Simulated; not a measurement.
# Ce4Au2C4O2, r2SCAN +U: a self-consistent calculation at fixed positions

Program: an electronic-structure code (development build), plane waves with its own PAW datasets. The cell is a known structure type with other elements put in, then strained and with its atoms displaced. It was generated, and needn't be a real material.

## Input

Lengths are in Å, energies in eV and positions fractional. Keys for the starting density, mixing and convergence are left out.

```yaml
crystal:
  lattice:
    - [0.013373, 3.897204, -0.059971]
    - [6.77427, -1.924742, -0.032669]
    - [-0.856191, 2.052011, -6.961976]
  atoms:
    - { symbol: Ce, position: [0.116892, 0.957795, 0.697484] }
    - { symbol: Ce, position: [0.875449, 0.048977, 0.318398] }
    - { symbol: Ce, position: [0.181906, 0.603738, 0.265521] }
    - { symbol: Ce, position: [0.82487, 0.384544, 0.734142] }
    - { symbol: Au, position: [0.413547, 0.699744, 0.881973] }
    - { symbol: Au, position: [0.590363, 0.29942, 0.126446] }
    - { symbol: C, position: [0.15671, 0.267578, 0.971749] }
    - { symbol: C, position: [0.839116, 0.723385, 0.031776] }
    - { symbol: C, position: [0.527246, 0.640727, 0.549214] }
    - { symbol: C, position: [0.477931, 0.35793, 0.445097] }
    - { symbol: O, position: [0.267203, 0.931734, 0.373052] }
    - { symbol: O, position: [0.705753, 0.058823, 0.621711] }
kpoints:
  mp_grid: { grid: [5, 3, 3], shift: [0.0, 0.0, 0.0] }
magnetization:
  spin_polarized: false
scf:
  occupations: { method: fermi_dirac, width: 0.0117 }
  lower_state_search: standard
hamiltonian:
  pseudopotentials: { kind: paw }
  xc: r2scan
  hubbard:
    projectors: all-electron-ortho-atomic
    sites: [{ species: C, l: p, u_eff: 1.45 }]
basis:
  ecutwfc: 500
```

## Result

- Free energy: -54827.9911 eV per cell, -4568.9993 eV per atom (its zero depends on the PAW datasets)
- Energy extrapolated to zero smearing: -54827.9910 eV per cell
- Valence electrons: 114
- k-points at the start of the run: 23
- Spin: not polarised

Electrons near each atom are the smooth valence density's integral over a sphere (radii in Å: Ce 1.40, Au 1.40, C 1.06, O 0.95). The spheres may overlap, only waves up to 11 Å⁻¹ are summed, and the values aren't ionic charges.

| Atom | Electrons |
|---|---|
| Ce 1 | 9.56 |
| Ce 2 | 9.64 |
| Ce 3 | 9.41 |
| Ce 4 | 9.40 |
| Au 5 | 18.18 |
| Au 6 | 18.21 |
| C 7 | 3.58 |
| C 8 | 3.57 |
| C 9 | 3.45 |
| C 10 | 3.50 |
| O 11 | 5.88 |
| O 12 | 5.93 |

Eigenvalues of the Hubbard occupation matrices (for one spin):

- C 7 2p: 0.54 0.56 0.58
- C 8 2p: 0.54 0.56 0.57
- C 9 2p: 0.44 0.55 0.57
- C 10 2p: 0.45 0.55 0.58

Long-wave Fourier components of the smooth valence density, as its integral over the cell times exp(-iG·r), in electrons:

| h k l | d, Å | Re | Im |
|---|---|---|---|
| 0 0 1 | 6.937 | 7.84 | -0.65 |
| 0 1 0 | 6.737 | -2.12 | -0.69 |
| 0 1 -1 | 5.136 | -3.44 | -0.26 |
| 0 1 1 | 4.578 | -26.9 | 1.57 |
| 1 -1 1 | 3.660 | -12.7 | 0.37 |
| 1 0 0 | 3.625 | -13.3 | 0.33 |
| 1 0 1 | 3.621 | -9.90 | -0.18 |
| 1 -1 0 | 3.550 | -8.10 | 0.52 |
| 0 0 2 | 3.469 | -8.80 | 0.82 |
| 0 2 0 | 3.368 | -9.30 | -0.27 |
| 0 1 -2 | 3.239 | 19.5 | 0.87 |
| 0 2 -1 | 3.176 | -27.0 | -0.74 |
| 1 -1 2 | 2.995 | -10.0 | 2.28 |
| 0 1 2 | 2.949 | -23.2 | 1.66 |

This state isn't known to be the ground state.
